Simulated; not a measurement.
# Ge3LaPd2, r2SCAN: a self-consistent calculation at fixed positions

Program: an electronic-structure code (development build), plane waves with its own PAW datasets. The cell is a known structure type with other elements put in, then strained and with its atoms displaced. It was generated, and needn't be a real material.

## Input

Lengths are in Å, energies in eV and positions fractional. Keys for the starting density, mixing and convergence are left out.

```yaml
crystal:
  lattice:
    - [5.310953, -0.065522, 0.016419]
    - [-2.712221, 4.848589, -0.078348]
    - [0.012896, -0.063611, 4.240615]
  atoms:
    - { symbol: Ge, position: [0.456304, 0.975893, 0.556338] }
    - { symbol: Ge, position: [0.477659, 0.506587, 0.469088] }
    - { symbol: Ge, position: [0.042007, 0.545885, 0.505946] }
    - { symbol: La, position: [0.957754, 0.996334, 0.002908] }
    - { symbol: Pd, position: [0.355184, 0.642829, 0.978636] }
    - { symbol: Pd, position: [0.584831, 0.270581, 0.996233] }
kpoints:
  mp_grid: { grid: [4, 4, 4], shift: [0.0, 0.0, 0.0] }
magnetization:
  spin_polarized: false
scf:
  occupations: { method: fermi_dirac }
  lower_state_search: "off"
hamiltonian:
  pseudopotentials: { kind: paw }
  xc: r2scan
basis:
  ecutwfc: 500
```

## Result

- Free energy: -33146.8814 eV per cell, -5524.4802 eV per atom (its zero depends on the PAW datasets)
- Energy extrapolated to zero smearing: -33146.8492 eV per cell
- Valence electrons: 89
- k-points at the start of the run: 36
- Spin: not polarised

Electrons near each atom are the smooth valence density's integral over a sphere (radii in Å: Ge 1.40, La 1.40, Pd 1.40). The spheres may overlap, only waves up to 11 Å⁻¹ are summed, and the values aren't ionic charges.

| Atom | Electrons |
|---|---|
| Ge 1 | 13.41 |
| Ge 2 | 13.30 |
| Ge 3 | 13.25 |
| La 4 | 8.24 |
| Pd 5 | 17.75 |
| Pd 6 | 17.54 |

Long-wave Fourier components of the smooth valence density, as its integral over the cell times exp(-iG·r), in electrons:

| h k l | d, Å | Re | Im |
|---|---|---|---|
| 0 1 0 | 4.813 | -15.7 | 2.62 |
| 1 -1 0 | 4.697 | -14.6 | 2.82 |
| 1 0 0 | 4.603 | -26.9 | -10.2 |
| 0 0 1 | 4.239 | 1.69 | 4.33 |
| 0 1 -1 | 3.229 | 7.01 | -11.2 |
| 1 -1 1 | 3.178 | 5.77 | -5.07 |
| 0 1 1 | 3.136 | 3.77 | -3.36 |
| 1 0 -1 | 3.133 | -6.60 | 6.64 |
| 1 -1 -1 | 3.117 | 6.65 | 7.40 |
| 1 0 1 | 3.104 | -2.78 | 1.84 |
| 1 -2 0 | 2.776 | 14.3 | -5.87 |
| 1 1 0 | 2.718 | 13.3 | 11.5 |
| 2 -1 0 | 2.655 | 11.6 | 6.14 |
| 0 2 0 | 2.407 | 14.6 | -9.46 |

This state isn't known to be the ground state.
